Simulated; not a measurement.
# NaHgCl3, r2SCAN: a self-consistent calculation at fixed positions

Program: an electronic-structure code (development build), plane waves with its own PAW datasets. The cell is a known structure type with other elements put in, at an estimated volume. It was generated, and needn't be a real material.

## Input

Lengths are in Å, energies in eV and positions fractional. Keys for the starting density, mixing and convergence are left out.

```yaml
crystal:
  lattice:
    - [5.121076, 0.0, 0.0]
    - [0.0, 5.121076, 0.0]
    - [0.0, 0.0, 5.121076]
  atoms:
    - { symbol: Na, position: [0.0, 0.0, 0.0] }
    - { symbol: Hg, position: [0.5, 0.5, 0.5] }
    - { symbol: Cl, position: [0.0, 0.5, 0.5] }
    - { symbol: Cl, position: [0.5, 0.0, 0.5] }
    - { symbol: Cl, position: [0.5, 0.5, 0.0] }
kpoints:
  mp_grid: { grid: [4, 4, 4], shift: [0.0, 0.0, 0.0] }
magnetization:
  spin_polarized: false
scf:
  occupations: { method: fermi_dirac }
  lower_state_search: "off"
hamiltonian:
  pseudopotentials: { kind: paw }
  xc: r2scan
basis:
  ecutwfc: 500
```

## Result

- Free energy: -18572.4822 eV per cell, -3714.4964 eV per atom (its zero depends on the PAW datasets)
- Energy extrapolated to zero smearing: -18572.4769 eV per cell
- Valence electrons: 50
- k-points at the start of the run: 10
- Spin: not polarised

Electrons near each atom are the smooth valence density's integral over a sphere (radii in Å: Na 1.40, Hg 1.40, Cl 1.28). The spheres may overlap, only waves up to 11 Å⁻¹ are summed, and the values aren't ionic charges.

| Atom | Electrons |
|---|---|
| Na 1 | 8.02 |
| Hg 2 | 18.55 |
| Cl 3 | 6.25 |
| Cl 4 | 6.25 |
| Cl 5 | 6.25 |

Long-wave Fourier components of the smooth valence density, as its integral over the cell times exp(-iG·r), in electrons:

| h k l | d, Å | Re | Im |
|---|---|---|---|
| 0 0 1 | 5.121 | -14.5 | 0.00 |
| 0 1 0 | 5.121 | -14.5 | 0.00 |
| 1 0 0 | 5.121 | -14.5 | 0.00 |
| 0 1 1 | 3.621 | 16.8 | 0.00 |
| 0 1 -1 | 3.621 | 16.8 | 0.00 |
| 1 0 1 | 3.621 | 16.8 | 0.00 |
| 1 0 -1 | 3.621 | 16.8 | 0.00 |
| 1 1 0 | 3.621 | 16.8 | 0.00 |
| 1 -1 0 | 3.621 | 16.8 | 0.00 |
| 1 1 1 | 2.957 | 4.57 | 0.00 |
| 1 1 -1 | 2.957 | 4.57 | 0.00 |
| 1 -1 1 | 2.957 | 4.57 | 0.00 |
| 1 -1 -1 | 2.957 | 4.57 | 0.00 |
| 0 0 2 | 2.561 | 25.1 | 0.00 |

This state isn't known to be the ground state.
